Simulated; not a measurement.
# Bi4I4S4, r2SCAN: a self-consistent calculation at fixed positions

Program: an electronic-structure code (development build), plane waves with its own PAW datasets. The cell is strained, with displaced atoms. It was generated, and needn't be a real material.

## Input

Lengths are in Å, energies in eV and positions fractional. Keys for the starting density, mixing and convergence are left out.

```yaml
crystal:
  lattice:
    - [8.620069, -0.010511, -0.007942]
    - [-0.01261, 10.370694, 0.019658]
    - [-0.003886, 0.008018, 4.213856]
  atoms:
    - { symbol: Bi, position: [0.127419, 0.151258, 0.238783] }
    - { symbol: Bi, position: [0.8352, 0.873097, 0.727002] }
    - { symbol: Bi, position: [0.597167, 0.380179, 0.184329] }
    - { symbol: Bi, position: [0.364374, 0.628901, 0.73161] }
    - { symbol: I, position: [0.477297, 0.827177, 0.266017] }
    - { symbol: I, position: [0.513886, 0.170943, 0.731046] }
    - { symbol: I, position: [0.994232, 0.680497, 0.255609] }
    - { symbol: I, position: [0.009332, 0.344586, 0.717097] }
    - { symbol: S, position: [0.838284, 0.026482, 0.236778] }
    - { symbol: S, position: [0.195922, 0.946577, 0.751625] }
    - { symbol: S, position: [0.336871, 0.464607, 0.20007] }
    - { symbol: S, position: [0.665382, 0.524869, 0.704943] }
kpoints:
  mp_grid: { grid: [2, 2, 4], shift: [0.5, 0.0, 0.5] }
magnetization:
  spin_polarized: false
scf:
  occupations: { method: fermi_dirac }
  lower_state_search: "off"
hamiltonian:
  pseudopotentials: { kind: paw }
  xc: r2scan
basis:
  ecutwfc: 500
```

## Result

- Free energy: -83383.0322 eV per cell, -6948.5860 eV per atom (its zero depends on the PAW datasets)
- Energy extrapolated to zero smearing: -83383.0318 eV per cell
- Valence electrons: 152
- k-points at the start of the run: 8
- Spin: not polarised

Electrons near each atom are the smooth valence density's integral over a sphere (radii in Å: Bi 1.40, I 1.40, S 1.32). The spheres may overlap, only waves up to 11 Å⁻¹ are summed, and the values aren't ionic charges.

| Atom | Electrons |
|---|---|
| Bi 1 | 12.52 |
| Bi 2 | 12.58 |
| Bi 3 | 12.80 |
| Bi 4 | 12.60 |
| I 5 | 15.09 |
| I 6 | 15.11 |
| I 7 | 15.08 |
| I 8 | 15.09 |
| S 9 | 5.27 |
| S 10 | 5.06 |
| S 11 | 5.41 |
| S 12 | 5.29 |

Long-wave Fourier components of the smooth valence density, as the integral over the cell of the density times exp(-iG·r), in electrons:

| h k l | d, Å | Re | Im |
|---|---|---|---|
| 0 1 0 | 10.371 | -2.74 | 1.11 |
| 1 0 0 | 8.620 | -4.34 | -2.19 |
| 1 -1 0 | 6.637 | 4.39 | 2.90 |
| 1 1 0 | 6.621 | 2.76 | 3.09 |
| 0 2 0 | 5.185 | -17.2 | 4.59 |
| 1 -2 0 | 4.448 | 18.2 | 4.86 |
| 1 2 0 | 4.439 | -22.9 | 2.81 |
| 2 0 0 | 4.310 | 38.9 | 1.04 |
| 0 0 1 | 4.214 | -3.20 | 0.45 |
| 2 -1 0 | 3.983 | 25.4 | 8.62 |
| 2 1 0 | 3.977 | -39.1 | -3.77 |
| 0 1 1 | 3.909 | 9.19 | -4.35 |
| 0 1 -1 | 3.899 | -13.4 | -2.93 |
| 1 0 -1 | 3.788 | 1.01 | 1.84 |

This state isn't known to be the ground state.
